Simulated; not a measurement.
# NaZn4As3, a composed functional: a self-consistent calculation at fixed positions

Program: an electronic-structure code (development build), plane waves with its own PAW datasets. The cell matches entry 4326072 of the Crystallography Open Database, at 1.007 times its volume per atom.

## Input

Lengths are in Å, energies in eV and positions fractional. Keys for the starting density, mixing and convergence are left out.

```yaml
crystal:
  lattice:
    - [2.089705, 3.619469, 0.0]
    - [-2.089705, 3.619469, 0.0]
    - [0.0, -2.41298, 10.979628]
  atoms:
    - { symbol: Na, position: [0.5, 0.5, 0.5] }
    - { symbol: Zn, position: [0.09206, 0.09206, 0.27618] }
    - { symbol: Zn, position: [0.90794, 0.90794, 0.72382] }
    - { symbol: Zn, position: [0.3006, 0.3006, 0.9018] }
    - { symbol: Zn, position: [0.6994, 0.6994, 0.0982] }
    - { symbol: As, position: [0.22599, 0.22599, 0.67797] }
    - { symbol: As, position: [0.77401, 0.77401, 0.32203] }
    - { symbol: As, position: [0.0, 0.0, 0.0] }
kpoints:
  mp_grid: { grid: [3, 3, 1], shift: [0, 0, 0] }
magnetization:
  spin_polarized: false
scf:
  occupations: { method: fermi_dirac, width: 0.035 }
hamiltonian:
  pseudopotentials: { kind: paw }
  xc:
    exchange: pbe
    correlation: pbe
    exx: [{ coeff: 0.206, omega: 0.941 }, { coeff: 0.109 }]
basis:
  ecutwfc: 420
```

## Result

The hybrid ran on the mesh above. Its free energy and density were then corrected to a 5×5×2 mesh, by adding the change that a PBE run showed between the two meshes.

- Free energy: -29335.3464 eV per cell, -3666.9183 eV per atom (its zero depends on the PAW datasets)
- Valence electrons: 102
- k-points at the start of the run: 4
- Spin: not polarised

Electrons near each atom are the smooth valence density's integral over a sphere (radii in Å: Na 1.40, Zn 1.40, As 1.40). The spheres may overlap, only waves up to 11 Å⁻¹ are summed, and the values aren't ionic charges.

| Atom | Electrons |
|---|---|
| Na 1 | 8.21 |
| Zn 2 | 11.30 |
| Zn 3 | 11.30 |
| Zn 4 | 11.20 |
| Zn 5 | 11.20 |
| As 6 | 14.25 |
| As 7 | 14.25 |
| As 8 | 14.21 |

Long-wave Fourier components of the smooth valence density, as its integral over the cell times exp(-iG·r), in electrons:

| h k l | d, Å | Re | Im |
|---|---|---|---|
| 0 0 1 | 10.980 | 8.21 | 0.00 |
| 0 0 2 | 5.490 | -8.30 | 0.00 |
| 0 0 3 | 3.660 | 30.1 | 0.00 |
| 1 0 0 | 3.598 | 17.2 | 0.00 |
| 0 1 0 | 3.598 | 17.2 | 0.00 |
| 1 1 -1 | 3.598 | 17.2 | 0.00 |
| 1 0 -1 | 3.535 | -10.5 | 0.00 |
| 0 1 -1 | 3.535 | -10.5 | 0.00 |
| 1 1 0 | 3.535 | -10.5 | 0.00 |
| 1 0 1 | 3.313 | 28.6 | 0.00 |
| 0 1 1 | 3.313 | 28.6 | 0.00 |
| 1 1 -2 | 3.313 | 28.6 | 0.00 |
| 1 0 -2 | 3.172 | -16.1 | 0.00 |
| 0 1 -2 | 3.172 | -16.1 | 0.00 |

This state isn't known to be the ground state.
